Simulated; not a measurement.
# Al2Ag2Te4, a composed functional: a self-consistent calculation at fixed positions

Program: an electronic-structure code (development build), plane waves with its own PAW datasets. The cell is strained, with displaced atoms. It was generated, and needn't be a real material.

## Input

Lengths are in Å, energies in eV and positions fractional. Keys for the starting density, mixing and convergence are left out.

```yaml
crystal:
  lattice:
    - [-0.047764, 6.113168, -0.005082]
    - [6.157857, -0.047764, -0.022884]
    - [3.076546, 3.037476, -5.924733]
  atoms:
    - { symbol: Al, position: [0.473443, 0.520442, 0.000617] }
    - { symbol: Al, position: [0.252698, 0.773928, 0.512329] }
    - { symbol: Ag, position: [0.031734, 0.988457, 0.964155] }
    - { symbol: Ag, position: [0.733857, 0.256254, 0.510026] }
    - { symbol: Te, position: [0.351232, 0.386827, 0.760915] }
    - { symbol: Te, position: [0.607373, 0.154234, 0.258787] }
    - { symbol: Te, position: [0.910003, 0.87519, 0.712742] }
    - { symbol: Te, position: [0.108678, 0.577138, 0.284126] }
kpoints:
  mp_grid: { grid: [4, 4, 3], shift: [0.0, 0.5, 0.0] }
magnetization:
  spin_polarized: false
scf:
  occupations: { method: fermi_dirac, width: 0.0362 }
  lower_state_search: "off"
hamiltonian:
  pseudopotentials: { kind: paw }
  xc: { exchange: r2scan, correlation: pbe }
basis:
  ecutwfc: 500
```

## Result

- Free energy: -44267.3010 eV per cell, -5533.4126 eV per atom (its zero depends on the PAW datasets)
- Energy extrapolated to zero smearing: -44267.3010 eV per cell
- Valence electrons: 108
- k-points at the start of the run: 24
- Spin: not polarised

Electrons near each atom are the smooth valence density's integral over a sphere (radii in Å: Al 1.40, Ag 1.40, Te 1.40). The spheres may overlap, only waves up to 11 Å⁻¹ are summed, and the values aren't ionic charges.

| Atom | Electrons |
|---|---|
| Al 1 | 2.08 |
| Al 2 | 2.32 |
| Ag 3 | 18.16 |
| Ag 4 | 18.36 |
| Te 5 | 14.35 |
| Te 6 | 14.29 |
| Te 7 | 14.42 |
| Te 8 | 14.35 |

Long-wave Fourier components of the smooth valence density, as the integral over the cell of the density times exp(-iG·r), in electrons:

| h k l | d, Å | Re | Im |
|---|---|---|---|
| 0 0 1 | 5.911 | -6.28 | 4.84 |
| 0 1 1 | 5.477 | 9.30 | 19.5 |
| 0 1 0 | 5.444 | 9.54 | -17.5 |
| 1 0 1 | 5.434 | 14.8 | -12.4 |
| 1 0 0 | 5.426 | 16.2 | 7.53 |
| 1 -1 0 | 4.372 | -0.30 | -7.24 |
| 1 1 1 | 4.304 | -0.32 | 2.39 |
| 1 -1 -1 | 3.522 | 29.7 | -44.0 |
| 1 -1 1 | 3.508 | 29.3 | 42.0 |
| 1 1 2 | 3.490 | 28.3 | -38.6 |
| 1 1 0 | 3.469 | 27.3 | 40.2 |
| 0 1 2 | 3.330 | 16.0 | -9.15 |
| 1 0 2 | 3.314 | 17.3 | 16.6 |
| 1 0 -1 | 3.309 | 7.32 | -21.8 |

This state isn't known to be the ground state.
